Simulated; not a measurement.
# PbAg, a composed functional: a self-consistent calculation at fixed positions

Program: an electronic-structure code (development build), plane waves with its own PAW datasets. The cell is a known structure type with other elements put in, then strained and with its atoms displaced. It was generated, and needn't be a real material.

## Input

Lengths are in Å, energies in eV and positions fractional. Keys for the starting density, mixing and convergence are left out.

```yaml
crystal:
  lattice:
    - [3.466137, -0.006351, -0.019585]
    - [-0.006351, 3.496791, -0.007878]
    - [-0.019585, -0.007878, 3.476816]
  atoms:
    - { symbol: Pb, position: [0.499426, 0.508764, 0.480313] }
    - { symbol: Ag, position: [0.014267, 0.010017, 0.964127] }
kpoints:
  mp_grid: { grid: [3, 3, 3], shift: [0, 0, 0] }
magnetization:
  spin_polarized: false
scf:
  occupations: { method: methfessel_paxton, width: 0.0415 }
hamiltonian:
  pseudopotentials: { kind: paw }
  xc: { exchange: pbesol, correlation: pbesol, exx: { coeff: 0.297 } }
basis:
  ecutwfc: 420
```

## Result

The hybrid ran on the mesh above. Its free energy and density were then corrected to a 5×5×5 mesh, by adding the change that a PBEsol run showed between the two meshes.

- Free energy: -19353.5687 eV per cell, -9676.7843 eV per atom (its zero depends on the PAW datasets)
- Valence electrons: 33
- k-points at the start of the run: 14
- Spin: not polarised

Electrons near each atom are the smooth valence density's integral over a sphere (radii in Å: Pb 1.40, Ag 1.40). The spheres may overlap, only waves up to 11 Å⁻¹ are summed, and the values aren't ionic charges.

| Atom | Electrons |
|---|---|
| Pb 1 | 12.10 |
| Ag 2 | 18.10 |

Long-wave Fourier components of the smooth valence density, as its integral over the cell times exp(-iG·r), in electrons:

| h k l | d, Å | Re | Im |
|---|---|---|---|
| 0 1 0 | 3.497 | 5.30 | -0.40 |
| 0 0 1 | 3.477 | 5.01 | 2.05 |
| 1 0 0 | 3.466 | 5.26 | -1.28 |
| 0 1 -1 | 2.471 | 16.1 | -4.10 |
| 1 0 -1 | 2.469 | 16.0 | -4.04 |
| 1 -1 0 | 2.466 | 16.6 | 0.06 |
| 0 1 1 | 2.460 | 16.4 | 2.13 |
| 1 1 0 | 2.457 | 16.4 | -1.93 |
| 1 0 1 | 2.441 | 16.3 | 2.17 |
| 1 1 -1 | 2.017 | 3.60 | -2.37 |
| 1 -1 -1 | 2.016 | 3.87 | -1.83 |
| 1 -1 1 | 2.007 | 4.01 | 0.88 |
| 1 1 1 | 1.996 | 4.08 | 0.30 |
| 0 2 0 | 1.748 | 10.0 | -1.22 |

This state isn't known to be the ground state.
